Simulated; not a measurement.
# Sr2CuO2Cl2, PBE: a self-consistent calculation at fixed positions

Program: an electronic-structure code (development build), plane waves with its own PAW datasets. The cell is strained, with displaced atoms. It was generated, and needn't be a real material.

## Input

Lengths are in Å, energies in eV and positions fractional. Keys for the starting density, mixing and convergence are left out.

```yaml
crystal:
  lattice:
    - [0.001406, 3.91599, 0.002048]
    - [3.92019, 0.001406, 0.001656]
    - [1.957544, 1.954675, -7.703929]
  atoms:
    - { symbol: Sr, position: [0.421994, 0.391399, 0.212528] }
    - { symbol: Sr, position: [0.66011, 0.635328, 0.792833] }
    - { symbol: Cu, position: [0.969781, 0.973125, 0.99108] }
    - { symbol: O, position: [0.53531, 0.99962, 0.984822] }
    - { symbol: O, position: [0.012835, 0.469259, 0.99239] }
    - { symbol: Cl, position: [0.174018, 0.215946, 0.623468] }
    - { symbol: Cl, position: [0.80944, 0.769987, 0.362246] }
kpoints:
  mp_grid: { grid: [5, 5, 3], shift: [0.0, 0.0, 0.5] }
magnetization:
  spin_polarized: false
scf:
  occupations: { method: fermi_dirac }
  lower_state_search: "off"
hamiltonian:
  pseudopotentials: { kind: paw }
  xc: pbe
basis:
  ecutwfc: 420
```

## Result

- Free energy: -17015.9124 eV per cell, -2430.8446 eV per atom (its zero depends on the PAW datasets)
- Energy extrapolated to zero smearing: -17015.8977 eV per cell
- Valence electrons: 65
- k-points at the start of the run: 38
- Spin: not polarised

Electrons near each atom are the smooth valence density's integral over a sphere (radii in Å: Sr 1.40, Cu 1.40, O 0.95, Cl 1.28). The spheres may overlap, only waves up to 11 Å⁻¹ are summed, and the values aren't ionic charges.

| Atom | Electrons |
|---|---|
| Sr 1 | 8.11 |
| Sr 2 | 8.21 |
| Cu 3 | 19.45 |
| O 4 | 5.77 |
| O 5 | 5.69 |
| Cl 6 | 6.27 |
| Cl 7 | 6.28 |

Long-wave Fourier components of the smooth valence density, as the integral over the cell of the density times exp(-iG·r), in electrons:

| h k l | d, Å | Re | Im |
|---|---|---|---|
| 0 0 1 | 7.706 | 25.3 | 1.42 |
| 0 0 2 | 3.853 | 14.8 | 3.52 |
| 0 1 0 | 3.800 | 8.71 | 2.49 |
| 0 1 1 | 3.798 | 11.1 | 4.34 |
| 1 0 0 | 3.796 | 11.1 | 6.16 |
| 1 0 1 | 3.794 | 9.31 | 7.39 |
| 0 1 -1 | 3.118 | 13.1 | 0.26 |
| 1 0 -1 | 3.116 | 12.1 | 1.69 |
| 0 1 2 | 3.115 | 9.65 | 2.28 |
| 1 0 2 | 3.113 | 9.93 | 2.67 |
| 1 1 1 | 2.772 | 18.1 | 3.47 |
| 1 -1 0 | 2.769 | 20.0 | 1.01 |
| 1 1 0 | 2.609 | 0.39 | 4.60 |
| 1 1 2 | 2.607 | 4.34 | 3.68 |

This state isn't known to be the ground state.
